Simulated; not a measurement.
# F5PdZn, PBE with spin-orbit coupling: a self-consistent calculation at fixed positions

Program: an electronic-structure code (development build), plane waves with its own PAW datasets. The cell is a crystal's, with a point defect. It was generated, and needn't be a real material.

## Input

Lengths are in Å, energies in eV and positions fractional. Keys for the starting density, mixing and convergence are left out.

```yaml
crystal:
  lattice:
    - [2.557111, 4.249858, -0.045269]
    - [-2.45422, 4.190454, -0.130235]
    - [0.044032, -2.90685, 4.588603]
  atoms:
    - { symbol: F, position: [0.245955, 0.616132, 0.760671] }
    - { symbol: F, position: [0.88395, 0.265705, 0.768026] }
    - { symbol: F, position: [0.648419, 0.881934, 0.76552] }
    - { symbol: F, position: [0.097049, 0.722053, 0.214833] }
    - { symbol: F, position: [0.365302, 0.098669, 0.226644] }
    - { symbol: Pd, position: [0.981408, 0.999216, 0.986356], spin: 1, spin_axis: [0.00811, -0.53513, 0.84473] }
    - { symbol: Zn, position: [0.479211, 0.539261, 0.51291] }
kpoints:
  mp_grid: { grid: [4, 5, 4], shift: [0.5, 0.5, 0.0] }
magnetization:
  noncollinear: true
  spin_orbit: true
scf:
  occupations: { method: fermi_dirac, width: 0.0866 }
hamiltonian:
  pseudopotentials: { kind: paw_fr }
  xc: pbe
total_charge: 1
basis:
  ecutwfc: 420
```

## Result

- Free energy: -14335.3257 eV per cell, -2047.9037 eV per atom (its zero depends on the PAW datasets)
- Energy extrapolated to zero smearing: -14335.2964 eV per cell
- Valence electrons: 64
- k-points at the start of the run: 80
- Spin: spinor wavefunctions, with every site's spin moment under 0.01 μB

Electrons near each atom are the smooth valence density's integral over a sphere (radii in Å: F 0.96, Pd 1.40, Zn 1.40). The spheres may overlap, only waves up to 11 Å⁻¹ are summed, and the values aren't ionic charges.

| Atom | Electrons |
|---|---|
| F 1 | 6.64 |
| F 2 | 6.64 |
| F 3 | 6.87 |
| F 4 | 6.64 |
| F 5 | 6.68 |
| Pd 6 | 18.21 |
| Zn 7 | 11.49 |

Long-wave Fourier components of the smooth valence density, as its integral over the cell times exp(-iG·r), in electrons:

| h k l | d, Å | Re | Im |
|---|---|---|---|
| 0 0 1 | 4.525 | 8.44 | 8.44 |
| 1 0 0 | 4.157 | 6.23 | -5.00 |
| 1 1 -1 | 4.075 | 0.61 | -3.34 |
| 0 1 0 | 4.006 | 7.69 | 6.98 |
| 0 1 -1 | 3.693 | 21.9 | 2.69 |
| 1 0 -1 | 3.651 | 32.8 | 1.22 |
| 1 1 0 | 3.516 | 19.4 | 5.32 |
| 1 1 -2 | 2.700 | 17.9 | -4.72 |
| 1 0 1 | 2.688 | 9.40 | 1.84 |
| 0 1 1 | 2.591 | 17.9 | -4.64 |
| 1 -1 0 | 2.504 | 6.49 | 7.29 |
| 2 1 -1 | 2.478 | 4.43 | -1.58 |
| 1 2 -1 | 2.425 | 5.22 | 2.28 |
| 0 1 -2 | 2.344 | -1.93 | -3.44 |

This state isn't known to be the ground state.
